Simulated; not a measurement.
# F6MnRb2Na, r2SCAN +U: a self-consistent calculation at fixed positions

Program: an electronic-structure code (development build), plane waves with its own PAW datasets. The cell is strained, with displaced atoms. It was generated, and needn't be a real material.

## Input

Lengths are in Å, energies in eV and positions fractional. Keys for the starting density, mixing and convergence are left out.

```yaml
crystal:
  lattice:
    - [-0.010643, 5.7576, -0.07959]
    - [5.765116, -0.010643, 0.132861]
    - [2.779977, 2.931741, -4.171621]
  atoms:
    - { symbol: F, position: [0.227687, 0.230545, 0.539704] }
    - { symbol: F, position: [0.769863, 0.777561, 0.462068] }
    - { symbol: Mn, position: [0.997726, 0.997698, 0.99821], spin: 4.5 }
    - { symbol: Rb, position: [0.744885, 0.253232, 0.502764] }
    - { symbol: Rb, position: [0.248081, 0.75193, 0.497455] }
    - { symbol: F, position: [0.223762, 0.219143, 0.003507] }
    - { symbol: F, position: [0.220432, 0.784303, 0.001654] }
    - { symbol: F, position: [0.776474, 0.779695, 0.998554] }
    - { symbol: F, position: [0.782337, 0.223257, 0.999067] }
    - { symbol: Na, position: [0.500798, 0.496426, 0.002882] }
kpoints:
  mp_grid: { grid: [4, 4, 4], shift: [0.5, 0.5, 0.0] }
magnetization:
  spin_polarized: true
scf:
  occupations: { method: fermi_dirac }
hamiltonian:
  pseudopotentials: { kind: paw }
  xc: r2scan
  hubbard:
    sites: [{ species: Mn, l: d, u_eff: 3.97 }]
    projectors: all-electron-ortho-atomic
basis:
  ecutwfc: 500
```

## Result

- Free energy: -16817.9961 eV per cell, -1681.7996 eV per atom (its zero depends on the PAW datasets)
- Energy extrapolated to zero smearing: -16817.9961 eV per cell
- Valence electrons: 84
- k-points at the start of the run: 32
- Spin: collinear
- Total spin moment of the cell: about 4.0 μB

Electrons near each atom are the smooth valence density's integral over a sphere (radii in Å: F 0.96, Mn 1.40, Rb 1.40, Na 1.40). The spheres may overlap, only waves up to 11 Å⁻¹ are summed, and the values aren't ionic charges. The spin moments are the program's own, from other spheres that don't overlap.

| Atom | Electrons | Spin moment, μB |
|---|---|---|
| F 1 | 6.79 | 0.06 |
| F 2 | 6.79 | 0.06 |
| Mn 3 | 16.19 | 3.20 |
| Rb 4 | 7.49 | 0.00 |
| Rb 5 | 7.49 | 0.00 |
| F 6 | 6.80 | 0.01 |
| F 7 | 6.81 | 0.01 |
| F 8 | 6.82 | 0.02 |
| F 9 | 6.81 | 0.01 |
| Na 10 | 8.46 | 0.00 |

Eigenvalues of the Hubbard occupation matrices (spin up; spin down):

- Mn 3 3d: 0.32 0.99 0.99 0.99 1.00; 0.06 0.07 0.08 0.15 0.21

Long-wave Fourier components of the smooth valence density, as the integral over the cell of the density times exp(-iG·r), in electrons:

| h k l | d, Å | Re | Im |
|---|---|---|---|
| 0 1 0 | 4.854 | 11.5 | -0.11 |
| 1 0 1 | 4.808 | 10.4 | 0.44 |
| 1 0 0 | 4.686 | 10.8 | 0.19 |
| 0 1 1 | 4.649 | 10.9 | 0.14 |
| 0 0 1 | 4.194 | 20.4 | -0.04 |
| 1 -1 0 | 4.077 | 21.2 | -0.45 |
| 1 1 1 | 4.066 | 20.9 | -0.28 |
| 1 -1 1 | 3.003 | 15.2 | -0.43 |
| 1 1 0 | 2.938 | 14.8 | 0.26 |
| 1 1 2 | 2.900 | 14.3 | 0.43 |
| 0 2 1 | 2.880 | 15.1 | 0.19 |
| 2 0 1 | 2.878 | 14.9 | 0.94 |
| 1 -1 -1 | 2.850 | 14.5 | -0.43 |
| 0 1 -1 | 2.562 | 2.92 | -0.17 |

This state isn't known to be the ground state.
